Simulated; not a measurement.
# O2Cl2Ti2, r2SCAN +U: a self-consistent calculation at fixed positions

Program: an electronic-structure code (development build), plane waves with its own PAW datasets. The cell is strained, with displaced atoms. It was generated, and needn't be a real material.

## Input

Lengths are in Å, energies in eV and positions fractional. Keys for the starting density, mixing and convergence are left out.

```yaml
crystal:
  lattice:
    - [3.810202, 0.074163, -0.020239]
    - [0.065838, 3.38249, -0.159511]
    - [-0.043006, -0.381811, 7.866394]
  atoms:
    - { symbol: O, position: [0.789528, 0.740652, 0.947434] }
    - { symbol: O, position: [0.234652, 0.251391, 0.054168] }
    - { symbol: Cl, position: [0.247146, 0.22439, 0.659422] }
    - { symbol: Cl, position: [0.752928, 0.736107, 0.32863] }
    - { symbol: Ti, position: [0.262436, 0.769002, 0.878678] }
    - { symbol: Ti, position: [0.726838, 0.25485, 0.116035] }
kpoints:
  mp_grid: { grid: [5, 5, 3], shift: [0.5, 0.5, 0.0] }
magnetization:
  spin_polarized: true
scf:
  occupations: { method: cold, width: 0.0141 }
hamiltonian:
  pseudopotentials: { kind: paw }
  xc: r2scan
  hubbard: { projectors: atomic, sites: [{ species: Ti, l: d, u_eff: 2.13 }] }
basis:
  ecutwfc: 500
```

## Result

- Free energy: -8319.1553 eV per cell, -1386.5259 eV per atom (its zero depends on the PAW datasets)
- Energy extrapolated to zero smearing: -8319.1553 eV per cell
- Valence electrons: 50
- k-points at the start of the run: 38
- Spin: collinear
- Total spin moment of the cell: about 2.0 μB

Electrons near each atom are the smooth valence density's integral over a sphere (radii in Å: O 0.95, Cl 1.28, Ti 1.40). The spheres may overlap, only waves up to 11 Å⁻¹ are summed, and the values aren't ionic charges. The spin moments are the program's own, from other spheres that don't overlap.

| Atom | Electrons | Spin moment, μB |
|---|---|---|
| O 1 | 5.83 | -0.02 |
| O 2 | 5.83 | -0.01 |
| Cl 3 | 6.30 | 0.00 |
| Cl 4 | 6.34 | 0.00 |
| Ti 5 | 11.29 | 0.68 |
| Ti 6 | 11.38 | 0.69 |

Long-wave Fourier components of the smooth valence density, as its integral over the cell times exp(-iG·r), in electrons:

| h k l | d, Å | Re | Im |
|---|---|---|---|
| 0 0 1 | 7.840 | 20.4 | -0.04 |
| 0 0 2 | 3.920 | 4.82 | -0.40 |
| 1 0 0 | 3.808 | 0.04 | -0.18 |
| 1 0 -1 | 3.436 | -14.5 | -0.29 |
| 1 0 1 | 3.414 | 14.9 | 0.89 |
| 0 1 0 | 3.369 | 0.63 | -0.04 |
| 0 1 -1 | 3.208 | 6.66 | -1.52 |
| 0 1 1 | 2.994 | -6.53 | 1.45 |
| 1 0 -2 | 2.742 | -1.96 | -0.83 |
| 1 0 2 | 2.720 | 3.84 | 0.85 |
| 0 1 -2 | 2.684 | 23.1 | -0.99 |
| 0 0 3 | 2.613 | 2.11 | 0.18 |
| 1 1 0 | 2.572 | -0.84 | -0.79 |
| 1 1 -1 | 2.503 | 2.99 | 0.07 |

This state isn't known to be the ground state.
